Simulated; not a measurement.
# Y2Rh6B2, PBE: a self-consistent calculation at fixed positions

Program: an electronic-structure code (development build), plane waves with its own PAW datasets. The cell is disordered. It was generated, and needn't be a real material.

## Input

Lengths are in Å, energies in eV and positions fractional. Keys for the starting density, mixing and convergence are left out.

```yaml
crystal:
  lattice:
    - [5.40723, -0.690174, -0.572271]
    - [0.540281, 5.228367, -0.150455]
    - [0.278582, -0.016458, 5.624839]
  atoms:
    - { symbol: "Y", position: [0.182714, 0.544172, 0.29254] }
    - { symbol: "Y", position: [0.669938, 0.573546, 0.598988] }
    - { symbol: Rh, position: [0.60357, 0.878888, 0.012001] }
    - { symbol: Rh, position: [0.149693, 0.959769, 0.991178] }
    - { symbol: Rh, position: [0.206506, 0.505396, 0.796454] }
    - { symbol: Rh, position: [0.827502, 0.079371, 0.680341] }
    - { symbol: Rh, position: [0.205303, 0.048789, 0.44686] }
    - { symbol: Rh, position: [0.59826, 0.385261, 0.062693] }
    - { symbol: B, position: [0.453504, 0.191293, 0.736147] }
    - { symbol: B, position: [0.857268, 0.216177, 0.319042] }
kpoints:
  mp_grid: { grid: [4, 4, 3], shift: [0.0, 0.5, 0.5] }
magnetization:
  spin_polarized: false
scf:
  occupations: { method: fermi_dirac }
  lower_state_search: "off"
hamiltonian:
  pseudopotentials: { kind: paw }
  xc: pbe
basis:
  ecutwfc: 420
```

## Result

- Free energy: -46427.1316 eV per cell, -4642.7132 eV per atom (its zero depends on the PAW datasets)
- Energy extrapolated to zero smearing: -46426.9841 eV per cell
- Valence electrons: 130
- k-points at the start of the run: 24
- Spin: not polarised

Electrons near each atom are the smooth valence density's integral over a sphere (radii in Å: Y 1.40, Rh 1.40, B 1.15). The spheres may overlap, only waves up to 11 Å⁻¹ are summed, and the values aren't ionic charges.

| Atom | Electrons |
|---|---|
| Y 1 | 9.15 |
| Y 2 | 9.09 |
| Rh 3 | 16.26 |
| Rh 4 | 16.27 |
| Rh 5 | 16.34 |
| Rh 6 | 16.55 |
| Rh 7 | 16.42 |
| Rh 8 | 16.45 |
| B 9 | 2.93 |
| B 10 | 2.71 |

Long-wave Fourier components of the smooth valence density, as its integral over the cell times exp(-iG·r), in electrons:

| h k l | d, Å | Re | Im |
|---|---|---|---|
| 0 0 1 | 5.621 | 16.7 | 13.6 |
| 1 0 0 | 5.471 | -1.52 | -8.85 |
| 0 1 0 | 5.255 | 11.5 | -5.23 |
| 1 0 -1 | 4.035 | -9.55 | -1.49 |
| 0 1 -1 | 3.893 | -2.03 | 7.98 |
| 1 -1 0 | 3.833 | 8.48 | 3.51 |
| 1 0 1 | 3.816 | -21.4 | 8.97 |
| 0 1 1 | 3.787 | 0.21 | 9.12 |
| 1 1 0 | 3.748 | 16.7 | -0.87 |
| 1 1 -1 | 3.205 | 15.1 | 5.18 |
| 1 -1 -1 | 3.195 | 13.4 | -2.12 |
| 1 -1 1 | 3.139 | -22.0 | -0.38 |
| 1 1 1 | 3.039 | -8.89 | 8.60 |
| 0 0 2 | 2.811 | 15.5 | -5.01 |

This state isn't known to be the ground state.
